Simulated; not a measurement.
# K2PtCl4, a composed functional: a self-consistent calculation at fixed positions

Program: an electronic-structure code (development build), plane waves with its own PAW datasets. The cell is a known structure type with other elements put in, then strained and with its atoms displaced. It was generated, and needn't be a real material.

## Input

Lengths are in Å, energies in eV and positions fractional. Keys for the starting density, mixing and convergence are left out.

```yaml
crystal:
  lattice:
    - [7.111101, -0.00905, -0.015877]
    - [-0.00905, 7.176232, -0.057425]
    - [-0.009247, -0.033443, 4.12648]
  atoms:
    - { symbol: K, position: [0.997736, 0.509403, 0.543092] }
    - { symbol: K, position: [0.510973, 0.988378, 0.465727] }
    - { symbol: Pt, position: [0.985125, 0.010857, 0.012858] }
    - { symbol: Cl, position: [0.192245, 0.204769, 0.001497] }
    - { symbol: Cl, position: [0.771053, 0.246962, 0.969012] }
    - { symbol: Cl, position: [0.766022, 0.799838, 0.022344] }
    - { symbol: Cl, position: [0.271197, 0.780443, 0.032925] }
kpoints:
  mp_grid: { grid: [2, 2, 3], shift: [0, 0, 0] }
magnetization:
  spin_polarized: false
scf:
  occupations: { method: fermi_dirac }
hamiltonian:
  pseudopotentials: { kind: paw }
  xc:
    exchange: pbe
    correlation: pbe
    exx: { coeff: 0.278, omega: 0.32 }
basis:
  ecutwfc: 420
```

## Result

The hybrid ran on the mesh above. Its free energy and density were then corrected to a 3×3×4 mesh, by adding the change that a PBE run showed between the two meshes.

- Free energy: -19932.2707 eV per cell, -2847.4672 eV per atom (its zero depends on the PAW datasets)
- Valence electrons: 64
- k-points at the start of the run: 8
- Spin: not polarised

Electrons near each atom are the smooth valence density's integral over a sphere (radii in Å: K 1.40, Pt 1.40, Cl 1.28). The spheres may overlap, only waves up to 11 Å⁻¹ are summed, and the values aren't ionic charges.

| Atom | Electrons |
|---|---|
| K 1 | 7.81 |
| K 2 | 7.84 |
| Pt 3 | 17.46 |
| Cl 4 | 6.63 |
| Cl 5 | 6.29 |
| Cl 6 | 6.45 |
| Cl 7 | 6.20 |

Long-wave Fourier components of the smooth valence density, as its integral over the cell times exp(-iG·r), in electrons:

| h k l | d, Å | Re | Im |
|---|---|---|---|
| 0 1 0 | 7.176 | 21.3 | -0.20 |
| 1 0 0 | 7.111 | 19.0 | 2.49 |
| 1 -1 0 | 5.057 | 0.67 | 5.04 |
| 1 1 0 | 5.044 | 2.09 | -2.87 |
| 0 0 1 | 4.126 | 20.5 | -1.55 |
| 0 1 -1 | 3.602 | 13.5 | 2.42 |
| 0 2 0 | 3.588 | 8.20 | 0.14 |
| 1 0 -1 | 3.576 | 15.2 | -1.08 |
| 1 0 1 | 3.562 | 13.2 | 2.84 |
| 2 0 0 | 3.555 | 7.78 | 1.98 |
| 0 1 1 | 3.552 | 17.7 | -5.81 |
| 1 1 -1 | 3.217 | 22.4 | -1.63 |
| 1 -1 1 | 3.210 | 21.9 | 1.24 |
| 1 -2 0 | 3.207 | 12.4 | 4.88 |

This state isn't known to be the ground state.
